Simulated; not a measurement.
# Ni5Cl10, PBE: a self-consistent calculation at fixed positions

Program: an electronic-structure code (development build), plane waves with its own PAW datasets. The cell is a slab in vacuum. It was generated, and needn't be a real material.

## Input

Lengths are in Å, energies in eV and positions fractional. Keys for the starting density, mixing and convergence are left out.

```yaml
crystal:
  lattice:
    - [3.411631, 0.0, 0.0]
    - [-1.522665, -6.04399, 0.0]
    - [0.0, 0.0, 26.106117]
  atoms:
    - { symbol: Ni, position: [0.612668, 0.098235, 0.106163] }
    - { symbol: Ni, position: [0.126395, 0.192603, 0.221366] }
    - { symbol: Ni, position: [0.708996, 0.311803, 0.338282] }
    - { symbol: Ni, position: [0.304116, 0.44054, 0.463024] }
    - { symbol: Ni, position: [0.803512, 0.530883, 0.581429] }
    - { symbol: Cl, position: [0.003677, 0.820797, 0.06969] }
    - { symbol: Cl, position: [0.516207, 0.946603, 0.194513] }
    - { symbol: Cl, position: [0.094879, 0.040402, 0.311187] }
    - { symbol: Cl, position: [0.640925, 0.122305, 0.428354] }
    - { symbol: Cl, position: [0.133006, 0.25156, 0.550819] }
    - { symbol: Cl, position: [0.67412, 0.236165, 0.011195] }
    - { symbol: Cl, position: [0.25772, 0.385109, 0.128711] }
    - { symbol: Cl, position: [0.758853, 0.491891, 0.257677] }
    - { symbol: Cl, position: [0.265536, 0.576458, 0.375925] }
    - { symbol: Cl, position: [0.863947, 0.664948, 0.492745] }
kpoints:
  mp_grid: { grid: [5, 3, 1], shift: [0.0, 0.0, 0.0] }
magnetization:
  spin_polarized: false
scf:
  occupations: { method: fermi_dirac }
  lower_state_search: "off"
hamiltonian:
  pseudopotentials: { kind: paw }
  xc: pbe
basis:
  ecutwfc: 420
```

## Result

- Free energy: -39995.1733 eV per cell, -2666.3449 eV per atom (its zero depends on the PAW datasets)
- Energy extrapolated to zero smearing: -39994.6126 eV per cell
- Valence electrons: 160
- k-points at the start of the run: 8
- Spin: not polarised

Electrons near each atom are the smooth valence density's integral over a sphere (radii in Å: Ni 1.38, Cl 1.28). The spheres may overlap, only waves up to 11 Å⁻¹ are summed, and the values aren't ionic charges.

| Atom | Electrons |
|---|---|
| Ni 1 | 17.01 |
| Ni 2 | 17.12 |
| Ni 3 | 17.18 |
| Ni 4 | 17.25 |
| Ni 5 | 16.98 |
| Cl 6 | 6.03 |
| Cl 7 | 6.18 |
| Cl 8 | 6.15 |
| Cl 9 | 6.08 |
| Cl 10 | 6.14 |
| Cl 11 | 5.95 |
| Cl 12 | 6.09 |
| Cl 13 | 6.13 |
| Cl 14 | 6.15 |
| Cl 15 | 6.23 |

Long-wave Fourier components of the smooth valence density, as its integral over the cell times exp(-iG·r), in electrons:

| h k l | d, Å | Re | Im |
|---|---|---|---|
| 0 0 1 | 26.106 | -32.4 | -73.6 |
| 0 0 2 | 13.053 | 15.3 | -17.8 |
| 0 0 3 | 8.702 | -15.4 | -2.42 |
| 0 0 4 | 6.527 | -3.72 | -18.4 |
| 0 1 0 | 6.044 | -18.5 | -49.7 |
| 0 1 1 | 5.888 | 11.0 | -12.8 |
| 0 1 -1 | 5.888 | 81.9 | 14.4 |
| 0 1 2 | 5.485 | -19.4 | -2.82 |
| 0 1 -2 | 5.485 | -24.4 | 24.0 |
| 0 0 5 | 5.221 | -2.09 | 1.51 |
| 0 1 3 | 4.964 | 0.69 | -14.8 |
| 0 1 -3 | 4.964 | -0.70 | 11.0 |
| 0 1 4 | 4.434 | -4.95 | 5.74 |
| 0 1 -4 | 4.434 | -3.70 | -5.89 |

This state isn't known to be the ground state.
